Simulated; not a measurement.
# YSn3, a composed functional: a self-consistent calculation at fixed positions

Program: an electronic-structure code (development build), plane waves with its own PAW datasets. The cell is a known structure type with other elements put in, at an estimated volume, with no exact symmetry. It was generated, and needn't be a real material.

## Input

Lengths are in Å, energies in eV and positions fractional. Keys for the starting density, mixing and convergence are left out.

```yaml
crystal:
  lattice:
    - [4.67509525, -0.04886936, 0.00661168]
    - [-0.04886936, 4.70765012, 0.05138084]
    - [0.00661168, 0.05138084, 4.78042425]
  atoms:
    - { symbol: "Y", position: [0.942762, 0.91615, 0.990584] }
    - { symbol: Sn, position: [0.983716, 0.489619, 0.403781] }
    - { symbol: Sn, position: [0.410323, 0.911781, 0.492487] }
    - { symbol: Sn, position: [0.498528, 0.575208, 0.036359] }
kpoints:
  mp_grid: { grid: [4, 4, 4], shift: [0.5, 0.0, 0.0] }
magnetization:
  spin_polarized: false
scf:
  occupations: { method: fermi_dirac }
  lower_state_search: "off"
hamiltonian:
  pseudopotentials: { kind: paw }
  xc: { exchange: { rpbe: 0.15, slater: 0.85 }, correlation: pbe }
basis:
  ecutwfc: 420
```

## Result

- Free energy: -21287.7093 eV per cell, -5321.9273 eV per atom (its zero depends on the PAW datasets)
- Energy extrapolated to zero smearing: -21287.6740 eV per cell
- Valence electrons: 53
- k-points at the start of the run: 32
- Spin: not polarised

Electrons near each atom are the smooth valence density's integral over a sphere (radii in Å: Y 1.40, Sn 1.40). The spheres may overlap, only waves up to 11 Å⁻¹ are summed, and the values aren't ionic charges.

| Atom | Electrons |
|---|---|
| Y 1 | 9.04 |
| Sn 2 | 12.34 |
| Sn 3 | 12.31 |
| Sn 4 | 12.46 |

Long-wave Fourier components of the smooth valence density, as its integral over the cell times exp(-iG·r), in electrons:

| h k l | d, Å | Re | Im |
|---|---|---|---|
| 0 0 1 | 4.780 | -1.49 | -8.78 |
| 0 1 0 | 4.706 | -4.64 | 13.9 |
| 1 0 0 | 4.674 | -2.02 | -2.06 |
| 0 1 1 | 3.390 | -2.26 | 9.65 |
| 1 -1 0 | 3.352 | -4.11 | 2.66 |
| 1 0 1 | 3.347 | -2.82 | 3.59 |
| 1 0 -1 | 3.337 | -3.16 | 8.33 |
| 0 1 -1 | 3.318 | -3.66 | -3.93 |
| 1 1 0 | 3.282 | -1.14 | -8.77 |
| 1 -1 -1 | 2.761 | 24.2 | -0.50 |
| 1 1 1 | 2.728 | 16.6 | 11.0 |
| 1 -1 1 | 2.727 | 25.2 | 6.18 |
| 1 1 -1 | 2.684 | 20.2 | 4.91 |
| 0 0 2 | 2.390 | 18.3 | 4.19 |

This state isn't known to be the ground state.
